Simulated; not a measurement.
# Ba2CoO6S, r2SCAN: a self-consistent calculation at fixed positions

Program: an electronic-structure code (development build), plane waves with its own PAW datasets. The cell is a known structure type with other elements put in, at an estimated volume. It was generated, and needn't be a real material.

## Input

Lengths are in Å, energies in eV and positions fractional. Keys for the starting density, mixing and convergence are left out.

```yaml
crystal:
  lattice:
    - [0.0, 4.152647, 4.152647]
    - [4.152647, 0.0, 4.152647]
    - [4.152647, 4.152647, 0.0]
  atoms:
    - { symbol: Ba, position: [0.25, 0.25, 0.25] }
    - { symbol: Ba, position: [0.75, 0.75, 0.75] }
    - { symbol: Co, position: [0.0, 0.0, 0.0] }
    - { symbol: O, position: [0.7375, 0.2625, 0.2625] }
    - { symbol: O, position: [0.2625, 0.7375, 0.2625] }
    - { symbol: O, position: [0.2625, 0.7375, 0.7375] }
    - { symbol: O, position: [0.7375, 0.2625, 0.7375] }
    - { symbol: O, position: [0.2625, 0.2625, 0.7375] }
    - { symbol: O, position: [0.7375, 0.7375, 0.2625] }
    - { symbol: S, position: [0.5, 0.5, 0.5] }
kpoints:
  mp_grid: { grid: [4, 4, 4], shift: [0.0, 0.0, 0.0] }
magnetization:
  spin_polarized: false
scf:
  occupations: { method: fermi_dirac }
  lower_state_search: "off"
hamiltonian:
  pseudopotentials: { kind: paw }
  xc: r2scan
basis:
  ecutwfc: 500
```

## Result

- Free energy: -21376.4266 eV per cell, -2137.6427 eV per atom (its zero depends on the PAW datasets)
- Energy extrapolated to zero smearing: -21376.3177 eV per cell
- Valence electrons: 79
- k-points at the start of the run: 8
- Spin: not polarised

Electrons near each atom are the smooth valence density's integral over a sphere (radii in Å: Ba 1.40, Co 1.39, O 0.95, S 1.32). The spheres may overlap, only waves up to 11 Å⁻¹ are summed, and the values aren't ionic charges.

| Atom | Electrons |
|---|---|
| Ba 1 | 7.35 |
| Ba 2 | 7.35 |
| Co 3 | 16.11 |
| O 4 | 5.56 |
| O 5 | 5.56 |
| O 6 | 5.56 |
| O 7 | 5.56 |
| O 8 | 5.56 |
| O 9 | 5.56 |
| S 10 | 5.40 |

Long-wave Fourier components of the smooth valence density, as its integral over the cell times exp(-iG·r), in electrons:

| h k l | d, Å | Re | Im |
|---|---|---|---|
| 0 0 1 | 4.795 | 8.17 | 0.00 |
| 0 1 0 | 4.795 | 8.17 | 0.00 |
| 1 0 0 | 4.795 | 8.17 | 0.00 |
| 1 1 1 | 4.795 | 8.17 | 0.00 |
| 0 1 1 | 4.153 | 17.2 | 0.00 |
| 1 0 1 | 4.153 | 17.2 | 0.00 |
| 1 1 0 | 4.153 | 17.2 | 0.00 |
| 0 1 -1 | 2.936 | 12.3 | 0.00 |
| 1 0 -1 | 2.936 | 12.3 | 0.00 |
| 1 1 2 | 2.936 | 12.3 | 0.00 |
| 1 2 1 | 2.936 | 12.3 | 0.00 |
| 1 -1 0 | 2.936 | 12.3 | 0.00 |
| 2 1 1 | 2.936 | 12.3 | 0.00 |
| 0 1 2 | 2.504 | 10.3 | 0.00 |

This state isn't known to be the ground state.
